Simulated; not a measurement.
# F6Rb2KCr, PBE: a self-consistent calculation at fixed positions

Program: an electronic-structure code (development build), plane waves with its own PAW datasets. The cell is strained, with displaced atoms. It was generated, and needn't be a real material.

## Input

Lengths are in Å, energies in eV and positions fractional. Keys for the starting density, mixing and convergence are left out.

```yaml
crystal:
  lattice:
    - [0.010324, 4.378778, 4.37001]
    - [4.44888, -0.000201, 4.380535]
    - [4.415485, 4.355908, 0.033194]
  atoms:
    - { symbol: F, position: [0.764901, 0.212312, 0.193969] }
    - { symbol: F, position: [0.23056, 0.791964, 0.201291] }
    - { symbol: F, position: [0.205798, 0.795344, 0.770296] }
    - { symbol: F, position: [0.804657, 0.196559, 0.834429] }
    - { symbol: F, position: [0.208855, 0.212123, 0.80416] }
    - { symbol: F, position: [0.820261, 0.771893, 0.166498] }
    - { symbol: Rb, position: [0.221338, 0.285104, 0.248662] }
    - { symbol: Rb, position: [0.730379, 0.733696, 0.738395] }
    - { symbol: K, position: [0.486572, 0.478586, 0.513746] }
    - { symbol: Cr, position: [0.046517, 0.000751, 0.924066] }
kpoints:
  mp_grid: { grid: [4, 4, 4], shift: [0.0, 0.0, 0.0] }
magnetization:
  spin_polarized: false
scf:
  occupations: { method: fermi_dirac }
  lower_state_search: "off"
hamiltonian:
  pseudopotentials: { kind: paw }
  xc: pbe
basis:
  ecutwfc: 420
```

## Result

- Free energy: -16305.3441 eV per cell, -1630.5344 eV per atom (its zero depends on the PAW datasets)
- Energy extrapolated to zero smearing: -16305.1471 eV per cell
- Valence electrons: 83
- k-points at the start of the run: 36
- Spin: not polarised

Electrons near each atom are the smooth valence density's integral over a sphere (radii in Å: F 0.96, Rb 1.40, K 1.40, Cr 1.40). The spheres may overlap, only waves up to 11 Å⁻¹ are summed, and the values aren't ionic charges.

| Atom | Electrons |
|---|---|
| F 1 | 6.70 |
| F 2 | 6.70 |
| F 3 | 6.89 |
| F 4 | 6.97 |
| F 5 | 6.83 |
| F 6 | 6.71 |
| Rb 7 | 7.46 |
| Rb 8 | 7.45 |
| K 9 | 7.92 |
| Cr 10 | 17.12 |

Long-wave Fourier components of the smooth valence density, as its integral over the cell times exp(-iG·r), in electrons:

| h k l | d, Å | Re | Im |
|---|---|---|---|
| 1 1 1 | 5.079 | 16.5 | 1.24 |
| 0 1 0 | 5.079 | 12.3 | -0.63 |
| 1 0 0 | 5.063 | 14.4 | -4.34 |
| 0 0 1 | 5.028 | 16.8 | 5.82 |
| 0 1 1 | 4.427 | 18.5 | 5.45 |
| 1 0 1 | 4.367 | 21.1 | 4.56 |
| 1 1 0 | 4.359 | 19.6 | -2.55 |
| 1 2 1 | 3.121 | 13.7 | -0.60 |
| 1 -1 0 | 3.117 | 14.1 | -2.54 |
| 1 1 2 | 3.101 | 14.7 | 8.62 |
| 2 1 1 | 3.093 | 14.5 | 8.63 |
| 1 0 -1 | 3.090 | 13.4 | -3.02 |
| 0 1 -1 | 3.077 | 15.5 | -6.40 |
| 0 2 1 | 2.672 | -0.09 | 2.33 |

This state isn't known to be the ground state.
